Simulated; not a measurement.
# Tl2SnAs2S6, PBE: a self-consistent calculation at fixed positions

Program: an electronic-structure code (development build), plane waves with its own PAW datasets. The cell is a crystal's, with a point defect. It was generated, and needn't be a real material.

## Input

Lengths are in Å, energies in eV and positions fractional. Keys for the starting density, mixing and convergence are left out.

```yaml
crystal:
  lattice:
    - [6.588488, 0.059531, 0.061576]
    - [-3.242689, 5.724517, -0.086813]
    - [0.066038, -0.069379, 7.243227]
  atoms:
    - { symbol: Tl, position: [0.993192, 0.002722, 0.017351] }
    - { symbol: Tl, position: [0.330961, 0.686613, 0.379386] }
    - { symbol: Sn, position: [0.647194, 0.300498, 0.60868] }
    - { symbol: As, position: [0.339018, 0.65742, 0.92559] }
    - { symbol: As, position: [0.654705, 0.334388, 0.069465] }
    - { symbol: S, position: [0.209585, 0.344528, 0.772591] }
    - { symbol: S, position: [0.649153, 0.844936, 0.779718] }
    - { symbol: S, position: [0.115062, 0.788615, 0.77644] }
    - { symbol: S, position: [0.788482, 0.665386, 0.21696] }
    - { symbol: S, position: [0.336345, 0.120867, 0.241084] }
    - { symbol: S, position: [0.870685, 0.213312, 0.235831] }
kpoints:
  mp_grid: { grid: [3, 3, 3], shift: [0.5, 0.5, 0.0] }
magnetization:
  spin_polarized: false
scf:
  occupations: { method: fermi_dirac }
  lower_state_search: "off"
hamiltonian:
  pseudopotentials: { kind: paw }
  xc: pbe
basis:
  ecutwfc: 420
```

## Result

- Free energy: -44037.3863 eV per cell, -4003.3988 eV per atom (its zero depends on the PAW datasets)
- Energy extrapolated to zero smearing: -44037.3850 eV per cell
- Valence electrons: 106
- k-points at the start of the run: 14
- Spin: not polarised

Electrons near each atom are the smooth valence density's integral over a sphere (radii in Å: Tl 1.40, Sn 1.40, As 1.40, S 1.32). The spheres may overlap, only waves up to 11 Å⁻¹ are summed, and the values aren't ionic charges.

| Atom | Electrons |
|---|---|
| Tl 1 | 11.47 |
| Tl 2 | 11.15 |
| Sn 3 | 11.80 |
| As 4 | 14.51 |
| As 5 | 14.23 |
| S 6 | 5.43 |
| S 7 | 5.46 |
| S 8 | 5.28 |
| S 9 | 5.44 |
| S 10 | 5.34 |
| S 11 | 5.35 |

Long-wave Fourier components of the smooth valence density, as the integral over the cell of the density times exp(-iG·r), in electrons:

| h k l | d, Å | Re | Im |
|---|---|---|---|
| 0 0 1 | 7.241 | 22.6 | -1.00 |
| 1 0 0 | 5.762 | -11.9 | 0.13 |
| 0 1 0 | 5.753 | -7.65 | -0.82 |
| 1 -1 0 | 5.672 | -9.20 | -0.53 |
| 0 1 -1 | 4.548 | 7.35 | 3.66 |
| 1 0 1 | 4.523 | 11.1 | -1.43 |
| 1 -1 1 | 4.522 | 4.09 | 1.55 |
| 1 0 -1 | 4.494 | 1.43 | 2.16 |
| 0 1 1 | 4.462 | -0.93 | -0.07 |
| 1 -1 -1 | 4.410 | 15.3 | 1.89 |
| 0 0 2 | 3.621 | 4.32 | -1.21 |
| 1 1 0 | 3.341 | 37.8 | 2.58 |
| 2 -1 0 | 3.293 | 38.1 | 2.28 |
| 1 -2 0 | 3.288 | 37.6 | -2.21 |

This state isn't known to be the ground state.
